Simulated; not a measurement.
# AuTb2Si4Hg6, r2SCAN: a self-consistent calculation at fixed positions

Program: an electronic-structure code (development build), plane waves with its own PAW datasets. The cell is a known structure type with other elements put in, then strained and with its atoms displaced. It was generated, and needn't be a real material.

## Input

Lengths are in Å, energies in eV and positions fractional. Keys for the starting density, mixing and convergence are left out.

```yaml
crystal:
  lattice:
    - [2.256377, 3.888386, -0.004032]
    - [-2.29459, 3.910448, 0.003335]
    - [-0.016875, -2.60123, 18.151163]
  atoms:
    - { symbol: Au, position: [0.003295, 0.005382, 0.994657] }
    - { symbol: Tb, position: [0.440469, 0.456733, 0.303756] }
    - { symbol: Tb, position: [0.583226, 0.536373, 0.697985] }
    - { symbol: Si, position: [0.161453, 0.130174, 0.410712] }
    - { symbol: Si, position: [0.877355, 0.860889, 0.588877] }
    - { symbol: Hg, position: [0.699125, 0.664539, 0.049466] }
    - { symbol: Hg, position: [0.305649, 0.323292, 0.952561] }
    - { symbol: Hg, position: [0.833223, 0.818714, 0.441276] }
    - { symbol: Hg, position: [0.19174, 0.201247, 0.557475] }
    - { symbol: Si, position: [0.741075, 0.756301, 0.203678] }
    - { symbol: Si, position: [0.256105, 0.260676, 0.800693] }
    - { symbol: Hg, position: [0.032125, 0.079818, 0.158276] }
    - { symbol: Hg, position: [0.973475, 0.936802, 0.843054] }
kpoints:
  mp_grid: { grid: [5, 5, 1], shift: [0.0, 0.0, 0.5] }
magnetization:
  spin_polarized: false
scf:
  occupations: { method: fermi_dirac }
  lower_state_search: standard
hamiltonian:
  pseudopotentials: { kind: paw }
  xc: r2scan
basis:
  ecutwfc: 500
```

## Result

- Free energy: -118589.2576 eV per cell, -9122.2506 eV per atom (its zero depends on the PAW datasets)
- Energy extrapolated to zero smearing: -118589.0423 eV per cell
- Valence electrons: 193
- k-points at the start of the run: 13
- Spin: not polarised

Electrons near each atom are the smooth valence density's integral over a sphere (radii in Å: Au 1.40, Tb 1.40, Si 1.40, Hg 1.40). The spheres may overlap, only waves up to 11 Å⁻¹ are summed, and the values aren't ionic charges.

| Atom | Electrons |
|---|---|
| Au 1 | 18.01 |
| Tb 2 | 16.65 |
| Tb 3 | 16.65 |
| Si 4 | 3.20 |
| Si 5 | 3.18 |
| Hg 6 | 18.62 |
| Hg 7 | 18.68 |
| Hg 8 | 18.68 |
| Hg 9 | 18.68 |
| Si 10 | 3.13 |
| Si 11 | 3.16 |
| Hg 12 | 18.60 |
| Hg 13 | 18.64 |

Long-wave Fourier components of the smooth valence density, as its integral over the cell times exp(-iG·r), in electrons:

| h k l | d, Å | Re | Im |
|---|---|---|---|
| 0 0 1 | 18.151 | 24.7 | 0.18 |
| 0 0 2 | 9.075 | 31.4 | 1.63 |
| 0 0 3 | 6.050 | 10.6 | 1.27 |
| 0 0 4 | 4.538 | 13.5 | 1.91 |
| 0 1 0 | 3.938 | 13.6 | -3.63 |
| 0 1 -1 | 3.905 | 8.98 | -1.27 |
| 1 0 0 | 3.903 | 24.1 | -0.13 |
| 1 1 -1 | 3.889 | 18.9 | -4.21 |
| 1 0 -1 | 3.876 | 10.5 | -0.47 |
| 1 1 0 | 3.860 | 14.2 | -0.90 |
| 0 1 1 | 3.794 | 14.1 | -0.69 |
| 1 0 1 | 3.759 | 18.8 | 0.78 |
| 1 1 -2 | 3.749 | 9.76 | -1.59 |
| 0 1 -2 | 3.708 | 27.6 | -4.02 |

This state isn't known to be the ground state.
